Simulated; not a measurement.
# Li2V4O12Br2, PBE +U: a self-consistent calculation at fixed positions

Program: an electronic-structure code (development build), plane waves with its own PAW datasets. The cell is a known structure type with other elements put in, at an estimated volume. It was generated, and needn't be a real material.

## Input

Lengths are in Å, energies in eV and positions fractional. Keys for the starting density, mixing and convergence are left out.

```yaml
crystal:
  lattice:
    - [2.57709873, 4.46366917, 0.0]
    - [7.7312962, -4.46366917, 0.0]
    - [0.0, 0.0, 7.23270154]
  atoms:
    - { symbol: Li, position: [0.0, 0.0, 0.0] }
    - { symbol: Li, position: [0.5, 0.5, 0.0] }
    - { symbol: V, position: [0.0, 0.3333, 0.0] }
    - { symbol: V, position: [0.5, 0.8333, 0.0] }
    - { symbol: V, position: [0.0, 0.6667, 0.0] }
    - { symbol: V, position: [0.5, 0.1667, 0.0] }
    - { symbol: O, position: [0.318075, 0.681925, 0.1334] }
    - { symbol: O, position: [0.818075, 0.181925, 0.1334] }
    - { symbol: O, position: [0.36385, 0.0, 0.1334] }
    - { symbol: O, position: [0.86385, 0.5, 0.1334] }
    - { symbol: O, position: [0.318075, 0.318075, 0.1334] }
    - { symbol: O, position: [0.818075, 0.818075, 0.1334] }
    - { symbol: O, position: [0.181925, 0.181925, 0.8666] }
    - { symbol: O, position: [0.681925, 0.681925, 0.8666] }
    - { symbol: O, position: [0.13615, 0.5, 0.8666] }
    - { symbol: O, position: [0.63615, 0.0, 0.8666] }
    - { symbol: O, position: [0.181925, 0.818075, 0.8666] }
    - { symbol: O, position: [0.681925, 0.318075, 0.8666] }
    - { symbol: Br, position: [0.0, 0.0, 0.5] }
    - { symbol: Br, position: [0.5, 0.5, 0.5] }
kpoints:
  mp_grid: { grid: [4, 2, 3], shift: [0.5, 0.5, 0.0] }
magnetization:
  spin_polarized: true
scf:
  occupations: { method: fermi_dirac }
hamiltonian:
  pseudopotentials: { kind: paw }
  xc: pbe
  hubbard:
    projectors: all-electron-ortho-atomic
    sites: [{ species: V, l: d, u_eff: 4.31 }]
basis:
  ecutwfc: 420
```

## Result

- Free energy: -24418.5503 eV per cell, -1220.9275 eV per atom (its zero depends on the PAW datasets)
- Energy extrapolated to zero smearing: -24418.3632 eV per cell
- Valence electrons: 144
- k-points at the start of the run: 6
- Spin: collinear
- Total spin moment of the cell: about 3.5 μB

Electrons near each atom are the smooth valence density's integral over a sphere (radii in Å: Li 1.40, V 1.40, O 0.95, Br 1.40). The spheres may overlap, only waves up to 11 Å⁻¹ are summed, and the values aren't ionic charges. The spin moments are the program's own, from other spheres that don't overlap.

| Atom | Electrons | Spin moment, μB |
|---|---|---|
| Li 1 | 3.33 | 0.00 |
| Li 2 | 3.33 | 0.00 |
| V 3 | 13.46 | -0.08 |
| V 4 | 13.46 | -0.08 |
| V 5 | 13.46 | -0.08 |
| V 6 | 13.46 | -0.08 |
| O 7 | 5.64 | 0.13 |
| O 8 | 5.64 | 0.13 |
| O 9 | 5.64 | 0.13 |
| O 10 | 5.64 | 0.13 |
| O 11 | 5.64 | 0.13 |
| O 12 | 5.64 | 0.13 |
| O 13 | 5.64 | 0.13 |
| O 14 | 5.64 | 0.13 |
| O 15 | 5.64 | 0.13 |
| O 16 | 5.64 | 0.13 |
| O 17 | 5.64 | 0.13 |
| O 18 | 5.64 | 0.13 |
| Br 19 | 5.62 | 0.97 |
| Br 20 | 5.62 | 0.97 |

Long-wave Fourier components of the smooth valence density, as its integral over the cell times exp(-iG·r), in electrons:

| h k l | d, Å | Re | Im |
|---|---|---|---|
| 0 0 1 | 7.233 | 85.7 | 0.00 |
| 1 1 0 | 4.464 | -13.1 | 0.00 |
| 1 -1 0 | 4.464 | -13.1 | 0.00 |
| 0 2 0 | 4.464 | -13.1 | 0.00 |
| 1 1 1 | 3.799 | -26.3 | 0.00 |
| 1 1 -1 | 3.799 | -26.3 | 0.00 |
| 1 -1 1 | 3.799 | -26.3 | 0.00 |
| 1 -1 -1 | 3.799 | -26.3 | 0.00 |
| 0 2 1 | 3.799 | -26.3 | 0.00 |
| 0 2 -1 | 3.799 | -26.3 | 0.00 |
| 0 0 2 | 3.616 | 41.5 | 0.00 |
| 1 1 2 | 2.810 | -6.36 | 0.00 |
| 1 1 -2 | 2.810 | -6.37 | 0.00 |
| 1 -1 2 | 2.810 | -6.36 | 0.00 |

This state isn't known to be the ground state.
